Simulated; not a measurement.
# Ti2F6Tl2, r2SCAN +U: a self-consistent calculation at fixed positions

Program: an electronic-structure code (development build), plane waves with its own PAW datasets. The cell is a known structure type with other elements put in, at an estimated volume. It was generated, and needn't be a real material.

## Input

Lengths are in Å, energies in eV and positions fractional. Keys for the starting density, mixing and convergence are left out.

```yaml
crystal:
  lattice:
    - [0.0, 4.3618503, 4.3618503]
    - [4.3618503, 0.0, 4.3618503]
    - [4.3618503, 4.3618503, 0.0]
  atoms:
    - { symbol: Ti, position: [0.0, 0.0, 0.0], spin: 2.0 }
    - { symbol: Ti, position: [0.5, 0.5, 0.5], spin: -2.0 }
    - { symbol: F, position: [0.75, 0.25, 0.25] }
    - { symbol: F, position: [0.25, 0.75, 0.75] }
    - { symbol: F, position: [0.25, 0.75, 0.25] }
    - { symbol: F, position: [0.75, 0.25, 0.75] }
    - { symbol: F, position: [0.25, 0.25, 0.75] }
    - { symbol: F, position: [0.75, 0.75, 0.25] }
    - { symbol: Tl, position: [0.25, 0.25, 0.25] }
    - { symbol: Tl, position: [0.75, 0.75, 0.75] }
kpoints:
  mp_grid: { grid: [4, 4, 4], shift: [0.0, 0.0, 0.0] }
magnetization:
  spin_polarized: true
scf:
  occupations: { method: fermi_dirac }
hamiltonian:
  pseudopotentials: { kind: paw }
  xc: r2scan
  hubbard:
    projectors: all-electron-ortho-atomic
    sites: [{ species: Ti, l: d, u_eff: 6.28 }]
basis:
  ecutwfc: 500
```

## Result

- Free energy: -32790.7361 eV per cell, -3279.0736 eV per atom (its zero depends on the PAW datasets)
- Energy extrapolated to zero smearing: -32790.7361 eV per cell
- Valence electrons: 92
- k-points at the start of the run: 36 (the crystal's symmetry wasn't imposed)
- Spin: collinear
- Total spin moment of the cell: about 0.0 μB

Electrons near each atom are the smooth valence density's integral over a sphere (radii in Å: Ti 1.40, F 0.96, Tl 1.40). The spheres may overlap, only waves up to 11 Å⁻¹ are summed, and the values aren't ionic charges. The spin moments are the program's own, from other spheres that don't overlap.

| Atom | Electrons | Spin moment, μB |
|---|---|---|
| Ti 1 | 10.75 | 1.47 |
| Ti 2 | 10.75 | -1.47 |
| F 3 | 6.74 | 0.00 |
| F 4 | 6.74 | 0.00 |
| F 5 | 6.74 | 0.00 |
| F 6 | 6.74 | 0.00 |
| F 7 | 6.74 | 0.00 |
| F 8 | 6.74 | 0.00 |
| Tl 9 | 11.08 | 0.00 |
| Tl 10 | 11.08 | 0.00 |

Long-wave Fourier components of the smooth valence density, as its integral over the cell times exp(-iG·r), in electrons:

| h k l | d, Å | Re | Im |
|---|---|---|---|
| 0 0 1 | 5.037 | 0.03 | 0.00 |
| 0 1 0 | 5.037 | -0.03 | 0.00 |
| 0 1 1 | 4.362 | 12.3 | 0.00 |
| 1 0 1 | 4.362 | 12.3 | 0.00 |
| 1 1 0 | 4.362 | 12.3 | 0.00 |
| 0 1 -1 | 3.084 | 18.0 | 0.00 |
| 1 0 -1 | 3.084 | 17.9 | 0.00 |
| 1 1 2 | 3.084 | 17.9 | 0.00 |
| 1 -1 0 | 3.084 | 17.9 | 0.00 |
| 1 2 1 | 3.084 | 17.9 | 0.00 |
| 2 1 1 | 3.084 | 17.8 | 0.00 |
| 0 1 2 | 2.630 | 0.13 | 0.00 |
| 0 2 1 | 2.630 | -0.13 | 0.00 |
| 1 0 2 | 2.630 | 0.06 | 0.00 |

This state isn't known to be the ground state.
